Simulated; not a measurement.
# Pd2F4, a composed functional: a self-consistent calculation at fixed positions

Program: an electronic-structure code (development build), plane waves with its own PAW datasets. The cell is a known structure type with other elements put in, then strained and with its atoms displaced. It was generated, and needn't be a real material.

## Input

Lengths are in Å, energies in eV and positions fractional. Keys for the starting density, mixing and convergence are left out.

```yaml
crystal:
  lattice:
    - [4.600464, -0.106489, 0.051463]
    - [-0.106489, 4.849117, 0.076907]
    - [0.034875, 0.052118, 3.310417]
  atoms:
    - { symbol: Pd, position: [0.986892, 0.044672, 0.016001] }
    - { symbol: Pd, position: [0.499755, 0.48229, 0.47063] }
    - { symbol: F, position: [0.310196, 0.289313, 0.062578] }
    - { symbol: F, position: [0.198885, 0.814946, 0.500927] }
    - { symbol: F, position: [0.731634, 0.705821, 0.030441] }
    - { symbol: F, position: [0.834028, 0.183282, 0.523857] }
kpoints:
  mp_grid: { grid: [4, 4, 5], shift: [0.0, 0.0, 0.0] }
magnetization:
  spin_polarized: false
scf:
  occupations: { method: tetrahedron }
  lower_state_search: "off"
hamiltonian:
  pseudopotentials: { kind: paw }
  xc: { exchange: r2scan, correlation: pbe }
basis:
  ecutwfc: 500
```

## Result

- Free energy: -17203.7950 eV per cell, -2867.2992 eV per atom (its zero depends on the PAW datasets)
- Valence electrons: 64
- k-points at the start of the run: 42
- Spin: not polarised

Electrons near each atom are the smooth valence density's integral over a sphere (radii in Å: Pd 1.40, F 0.96). The spheres may overlap, only waves up to 11 Å⁻¹ are summed, and the values aren't ionic charges.

| Atom | Electrons |
|---|---|
| Pd 1 | 17.80 |
| Pd 2 | 17.34 |
| F 3 | 6.87 |
| F 4 | 6.70 |
| F 5 | 6.76 |
| F 6 | 6.84 |

Long-wave Fourier components of the smooth valence density, as the integral over the cell of the density times exp(-iG·r), in electrons:

| h k l | d, Å | Re | Im |
|---|---|---|---|
| 0 1 0 | 4.843 | 1.29 | -5.67 |
| 1 0 0 | 4.596 | 2.02 | 1.02 |
| 1 -1 0 | 3.413 | 27.9 | 2.18 |
| 0 0 1 | 3.308 | -0.40 | -5.89 |
| 1 1 0 | 3.261 | 25.6 | -1.00 |
| 0 1 1 | 2.774 | 13.5 | 0.40 |
| 1 0 1 | 2.715 | 13.2 | 4.16 |
| 0 1 -1 | 2.692 | 14.7 | -3.57 |
| 1 0 -1 | 2.657 | 15.6 | -0.12 |
| 0 2 0 | 2.422 | 2.74 | -3.27 |
| 1 -1 -1 | 2.382 | 15.3 | 8.08 |
| 1 -1 1 | 2.369 | 13.7 | -3.27 |
| 1 1 1 | 2.368 | -16.2 | -0.84 |
| 2 0 0 | 2.298 | 4.28 | 4.85 |

This state isn't known to be the ground state.
